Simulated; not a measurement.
# Cu2CaS2, a composed functional: a self-consistent calculation at fixed positions

Program: an electronic-structure code (development build), plane waves with its own PAW datasets. The cell matches entry 4001658 of the Crystallography Open Database, at 0.978 times its volume per atom.

## Input

Lengths are in Å, energies in eV and positions fractional. Keys for the starting density, mixing and convergence are left out.

```yaml
crystal:
  lattice:
    - [1.955097, 3.386326, 0.0]
    - [-1.955097, 3.386326, 0.0]
    - [0.0, 0.0, 6.473652]
  atoms:
    - { symbol: Cu, position: [0.3333, 0.3334, 0.37649] }
    - { symbol: Cu, position: [0.6667, 0.6666, 0.62351] }
    - { symbol: Ca, position: [0.0, 0.0, 0.0] }
    - { symbol: S, position: [0.3333, 0.3334, 0.7463] }
    - { symbol: S, position: [0.6667, 0.6666, 0.2537] }
kpoints:
  mp_grid: { grid: [3, 3, 2], shift: [0, 0, 0] }
magnetization:
  spin_polarized: false
scf:
  occupations: { method: gaussian, width: 0.1189 }
hamiltonian:
  pseudopotentials: { kind: paw }
  xc:
    exchange: pbe
    correlation: pbe
    exx: { coeff: 0.301, omega: 0.198 }
basis:
  ecutwfc: 420
```

## Result

The hybrid ran on the mesh above. Its free energy and density were then corrected to a 5×5×3 mesh, by adding the change that a PBE run showed between the two meshes.

- Free energy: -16876.8137 eV per cell, -3375.3627 eV per atom (its zero depends on the PAW datasets)
- Valence electrons: 60
- k-points at the start of the run: 8
- Spin: not polarised

Electrons near each atom are the smooth valence density's integral over a sphere (radii in Å: Cu 1.40, Ca 1.40, S 1.32). The spheres may overlap, only waves up to 11 Å⁻¹ are summed, and the values aren't ionic charges.

| Atom | Electrons |
|---|---|
| Cu 1 | 18.67 |
| Cu 2 | 18.67 |
| Ca 3 | 8.45 |
| S 4 | 5.54 |
| S 5 | 5.54 |

Long-wave Fourier components of the smooth valence density, as its integral over the cell times exp(-iG·r), in electrons:

| h k l | d, Å | Re | Im |
|---|---|---|---|
| 0 0 1 | 6.474 | -17.2 | 0.00 |
| 0 1 0 | 3.386 | -12.4 | 0.00 |
| 1 0 0 | 3.386 | -12.4 | 0.00 |
| 1 1 0 | 3.386 | -12.4 | 0.00 |
| 0 0 2 | 3.237 | 0.49 | 0.00 |
| 0 1 1 | 3.001 | 2.91 | 0.00 |
| 0 1 -1 | 3.001 | 29.2 | 0.00 |
| 1 0 1 | 3.001 | 2.90 | 0.00 |
| 1 0 -1 | 3.001 | 29.3 | 0.00 |
| 1 1 1 | 3.001 | 29.3 | 0.00 |
| 1 1 -1 | 3.001 | 2.90 | 0.00 |
| 0 1 2 | 2.340 | 27.9 | 0.00 |
| 0 1 -2 | 2.340 | -16.5 | 0.00 |
| 1 0 2 | 2.340 | 27.9 | 0.00 |

This state isn't known to be the ground state.
